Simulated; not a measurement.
# S2CrCu, HSE06: a self-consistent calculation at fixed positions

Program: an electronic-structure code (development build), plane waves with its own PAW datasets. The cell is a known structure type with other elements put in, at an estimated volume. It was generated, and needn't be a real material.

## Input

Lengths are in Å, energies in eV and positions fractional. Keys for the starting density, mixing and convergence are left out.

```yaml
crystal:
  lattice:
    - [3.568638, 0.0, 0.0]
    - [-1.784319, 3.090534, 0.0]
    - [-1.784319, 1.030178, 6.28978]
  atoms:
    - { symbol: S, position: [0.0, 0.0, 0.0] }
    - { symbol: S, position: [0.13, 0.87, 0.39] }
    - { symbol: Cr, position: [0.74, 0.26, 0.22] }
    - { symbol: Cu, position: [0.26, 0.74, 0.78] }
kpoints:
  mp_grid: { grid: [4, 4, 2], shift: [0, 0, 0] }
magnetization:
  spin_polarized: false
scf:
  occupations: { method: fermi_dirac }
hamiltonian:
  pseudopotentials: { kind: paw }
  xc: hse06
basis:
  ecutwfc: 420
```

## Result

The hybrid ran on the mesh above. Its free energy and density were then corrected to a 6×6×3 mesh, by adding the change that a PBE run showed between the two meshes.

- Free energy: -11805.2051 eV per cell, -2951.3013 eV per atom (its zero depends on the PAW datasets)
- Valence electrons: 45
- k-points at the start of the run: 14
- Spin: not polarised

Electrons near each atom are the smooth valence density's integral over a sphere (radii in Å: S 1.32, Cr 1.40, Cu 1.40). The spheres may overlap, only waves up to 11 Å⁻¹ are summed, and the values aren't ionic charges.

| Atom | Electrons |
|---|---|
| S 1 | 5.51 |
| S 2 | 5.55 |
| Cr 3 | 13.52 |
| Cu 4 | 18.32 |

Long-wave Fourier components of the smooth valence density, as its integral over the cell times exp(-iG·r), in electrons:

| h k l | d, Å | Re | Im |
|---|---|---|---|
| 0 0 1 | 6.290 | 6.76 | 1.95 |
| 0 0 2 | 3.145 | -19.4 | 4.74 |
| 0 1 0 | 3.050 | 3.05 | 7.16 |
| 1 0 0 | 3.050 | 3.05 | -7.16 |
| 1 -1 -1 | 3.050 | 2.99 | 7.15 |
| 0 1 1 | 2.937 | -21.2 | -1.86 |
| 1 0 -1 | 2.937 | -21.2 | 1.86 |
| 1 -1 0 | 2.937 | -21.2 | -1.81 |
| 0 1 -1 | 2.585 | 21.3 | 1.09 |
| 1 0 1 | 2.585 | 21.3 | -1.09 |
| 1 -1 -2 | 2.585 | 21.3 | 1.03 |
| 0 1 2 | 2.391 | -5.82 | -3.69 |
| 1 0 -2 | 2.391 | -5.82 | 3.69 |
| 1 -1 1 | 2.391 | -5.77 | -3.67 |

This state isn't known to be the ground state.
